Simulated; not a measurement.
# NbO6Ba2Tb, r2SCAN: a self-consistent calculation at fixed positions

Program: an electronic-structure code (development build), plane waves with its own PAW datasets. The cell is a slab in vacuum. It was generated, and needn't be a real material.

## Input

Lengths are in Å, energies in eV and positions fractional. Keys for the starting density, mixing and convergence are left out.

```yaml
crystal:
  lattice:
    - [5.948719, 0.0, 0.0]
    - [2.963589, 5.204225, 0.0]
    - [0.0, 0.0, 20.79945485]
  atoms:
    - { symbol: Nb, position: [0.47064, 0.462193, 0.40866456], spin: 1.0 }
    - { symbol: O, position: [0.949247, 0.987121, 0.59133544] }
    - { symbol: O, position: [0.428342, 0.948821, 0.58117524] }
    - { symbol: O, position: [0.655745, 0.605358, 0.45507979] }
    - { symbol: O, position: [0.174635, 0.632722, 0.46622609] }
    - { symbol: Ba, position: [0.134091, 0.130396, 0.46565668] }
    - { symbol: Ba, position: [0.461686, 0.4667, 0.58231141] }
    - { symbol: O, position: [0.970842, 0.429804, 0.58912225] }
    - { symbol: O, position: [0.621276, 0.15295, 0.46262601] }
    - { symbol: Tb, position: [0.802105, 0.788471, 0.52537932], spin: -6.0 }
kpoints:
  mp_grid: { grid: [4, 4, 1], shift: [0.5, 0.5, 0.0] }
magnetization:
  spin_polarized: true
scf:
  occupations: { method: fermi_dirac }
hamiltonian:
  pseudopotentials: { kind: paw }
  xc: r2scan
efield:
  axis: 3
  dipole_correction: true
basis:
  ecutwfc: 500
```

## Result

- Free energy: -29865.9815 eV per cell, -2986.5982 eV per atom (its zero depends on the PAW datasets)
- Energy extrapolated to zero smearing: -29865.8851 eV per cell
- Valence electrons: 88
- k-points at the start of the run: 8
- Spin: collinear
- Total spin moment of the cell: about -6.0 μB

Electrons near each atom are the smooth valence density's integral over a sphere (radii in Å: Nb 1.40, O 0.95, Ba 1.40, Tb 1.40). The spheres may overlap, only waves up to 11 Å⁻¹ are summed, and the values aren't ionic charges. The spin moments are the program's own, from other spheres that don't overlap.

| Atom | Electrons | Spin moment, μB |
|---|---|---|
| Nb 1 | 11.64 | 0.51 |
| O 2 | 5.43 | -0.63 |
| O 3 | 5.49 | -0.37 |
| O 4 | 5.70 | -0.01 |
| O 5 | 5.71 | -0.01 |
| Ba 6 | 7.33 | 0.01 |
| Ba 7 | 7.31 | 0.01 |
| O 8 | 5.45 | -0.51 |
| O 9 | 5.69 | -0.01 |
| Tb 10 | 16.84 | -6.15 |

Long-wave Fourier components of the smooth valence density, as its integral over the cell times exp(-iG·r), in electrons:

| h k l | d, Å | Re | Im |
|---|---|---|---|
| 0 0 1 | 20.799 | -79.8 | 3.93 |
| 0 0 2 | 10.400 | 58.4 | -6.33 |
| 0 0 3 | 6.933 | -31.2 | 5.93 |
| 0 1 0 | 5.204 | -6.98 | 9.35 |
| 0 0 4 | 5.200 | 6.67 | -2.47 |
| 1 0 0 | 5.169 | -5.59 | 10.2 |
| 1 1 0 | 5.160 | 0.29 | 8.84 |
| 0 1 1 | 5.049 | 2.33 | -3.64 |
| 0 1 -1 | 5.049 | 8.27 | -15.9 |
| 1 0 1 | 5.017 | 1.54 | -3.51 |
| 1 0 -1 | 5.017 | 6.84 | -17.1 |
| 1 1 1 | 5.008 | 3.11 | -14.5 |
| 1 1 -1 | 5.008 | -0.21 | -2.29 |
| 0 1 2 | 4.654 | 4.41 | 0.46 |

This state isn't known to be the ground state. An open f shell has many self-consistent states, and a run often ends in a higher one.
